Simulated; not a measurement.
# Ga2Ag2, PBE: a self-consistent calculation at fixed positions

Program: an electronic-structure code (development build), plane waves with its own PAW datasets. The cell is strained, with displaced atoms. It was generated, and needn't be a real material.

## Input

Lengths are in Å, energies in eV and positions fractional. Keys for the starting density, mixing and convergence are left out.

```yaml
crystal:
  lattice:
    - [3.073707, -0.051869, -3.106217]
    - [-0.017127, 3.115003, 0.034743]
    - [3.059232, 0.017616, 3.091742]
  atoms:
    - { symbol: Ga, position: [0.998031, 0.5361, 0.476725] }
    - { symbol: Ga, position: [0.516724, 0.527472, 0.998698] }
    - { symbol: Ag, position: [0.999029, 0.02969, 0.980324] }
    - { symbol: Ag, position: [0.522831, 0.989437, 0.491897] }
kpoints:
  mp_grid: { grid: [4, 6, 4], shift: [0.0, 0.5, 0.0] }
magnetization:
  spin_polarized: false
scf:
  occupations: { method: fermi_dirac }
  lower_state_search: "off"
hamiltonian:
  pseudopotentials: { kind: paw }
  xc: pbe
basis:
  ecutwfc: 420
```

## Result

- Free energy: -22746.0175 eV per cell, -5686.5044 eV per atom (its zero depends on the PAW datasets)
- Energy extrapolated to zero smearing: -22745.9834 eV per cell
- Valence electrons: 64
- k-points at the start of the run: 48
- Spin: not polarised

Electrons near each atom are the smooth valence density's integral over a sphere (radii in Å: Ga 1.40, Ag 1.40). The spheres may overlap, only waves up to 11 Å⁻¹ are summed, and the values aren't ionic charges.

| Atom | Electrons |
|---|---|
| Ga 1 | 12.26 |
| Ga 2 | 12.26 |
| Ag 3 | 18.30 |
| Ag 4 | 18.33 |

Long-wave Fourier components of the smooth valence density, as its integral over the cell times exp(-iG·r), in electrons:

| h k l | d, Å | Re | Im |
|---|---|---|---|
| 1 0 0 | 4.369 | 0.22 | 3.56 |
| 0 0 1 | 4.349 | 0.02 | -0.35 |
| 0 1 0 | 3.114 | 7.49 | 2.14 |
| 1 0 -1 | 3.098 | 7.11 | -1.73 |
| 1 0 1 | 3.066 | 7.21 | -0.09 |
| 1 -1 0 | 2.565 | 0.26 | 3.04 |
| 0 1 1 | 2.542 | 0.14 | -1.31 |
| 0 1 -1 | 2.523 | -0.95 | -5.02 |
| 1 1 0 | 2.508 | -0.27 | -1.61 |
| 1 -1 -1 | 2.221 | 33.6 | -0.67 |
| 1 -1 1 | 2.197 | 32.4 | 4.78 |
| 2 0 0 | 2.184 | 32.9 | -3.88 |
| 0 0 2 | 2.175 | 32.6 | 5.45 |
| 1 1 1 | 2.173 | 32.9 | -3.22 |

This state isn't known to be the ground state.
